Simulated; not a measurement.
# AsAg2, a composed functional: a self-consistent calculation at fixed positions

Program: an electronic-structure code (development build), plane waves with its own PAW datasets. The cell is a known structure type with other elements put in, at an estimated volume. It was generated, and needn't be a real material.

## Input

Lengths are in Å, energies in eV and positions fractional. Keys for the starting density, mixing and convergence are left out.

```yaml
crystal:
  lattice:
    - [0.0, 3.372183, 3.372183]
    - [3.372183, 0.0, 3.372183]
    - [3.372183, 3.372183, 0.0]
  atoms:
    - { symbol: As, position: [0.0, 0.0, 0.0] }
    - { symbol: Ag, position: [0.25, 0.25, 0.25] }
    - { symbol: Ag, position: [0.75, 0.75, 0.75] }
kpoints:
  mp_grid: { grid: [3, 3, 3], shift: [0, 0, 0] }
magnetization:
  spin_polarized: false
scf:
  occupations: { method: cold, width: 0.101 }
hamiltonian:
  pseudopotentials: { kind: paw }
  xc:
    exchange: pbe
    correlation: pbe
    exx: [{ coeff: 0.364, omega: 0.51 }, { coeff: 0.094 }]
basis:
  ecutwfc: 420
```

## Result

The hybrid ran on the mesh above. Its free energy and density were then corrected to a 5×5×5 mesh, by adding the change that a PBE run showed between the two meshes.

- Free energy: -20046.8351 eV per cell, -6682.2784 eV per atom (its zero depends on the PAW datasets)
- Valence electrons: 53
- k-points at the start of the run: 4
- Spin: not polarised

Electrons near each atom are the smooth valence density's integral over a sphere (radii in Å: As 1.40, Ag 1.40). The spheres may overlap, only waves up to 11 Å⁻¹ are summed, and the values aren't ionic charges.

| Atom | Electrons |
|---|---|
| As 1 | 13.75 |
| Ag 2 | 17.89 |
| Ag 3 | 17.89 |

Long-wave Fourier components of the smooth valence density, as its integral over the cell times exp(-iG·r), in electrons:

| h k l | d, Å | Re | Im |
|---|---|---|---|
| 0 0 1 | 3.894 | 11.5 | 0.00 |
| 0 1 0 | 3.894 | 11.5 | 0.00 |
| 1 0 0 | 3.894 | 11.5 | 0.00 |
| 1 1 1 | 3.894 | 11.5 | 0.00 |
| 0 1 1 | 3.372 | -16.6 | 0.00 |
| 1 0 1 | 3.372 | -16.6 | 0.00 |
| 1 1 0 | 3.372 | -16.6 | 0.00 |
| 0 1 -1 | 2.385 | 29.1 | 0.00 |
| 1 0 -1 | 2.385 | 29.1 | 0.00 |
| 1 1 2 | 2.385 | 29.1 | 0.00 |
| 1 -1 0 | 2.385 | 29.1 | 0.00 |
| 1 2 1 | 2.385 | 29.1 | 0.00 |
| 2 1 1 | 2.385 | 29.1 | 0.00 |
| 0 1 2 | 2.034 | 7.20 | 0.00 |

This state isn't known to be the ground state.
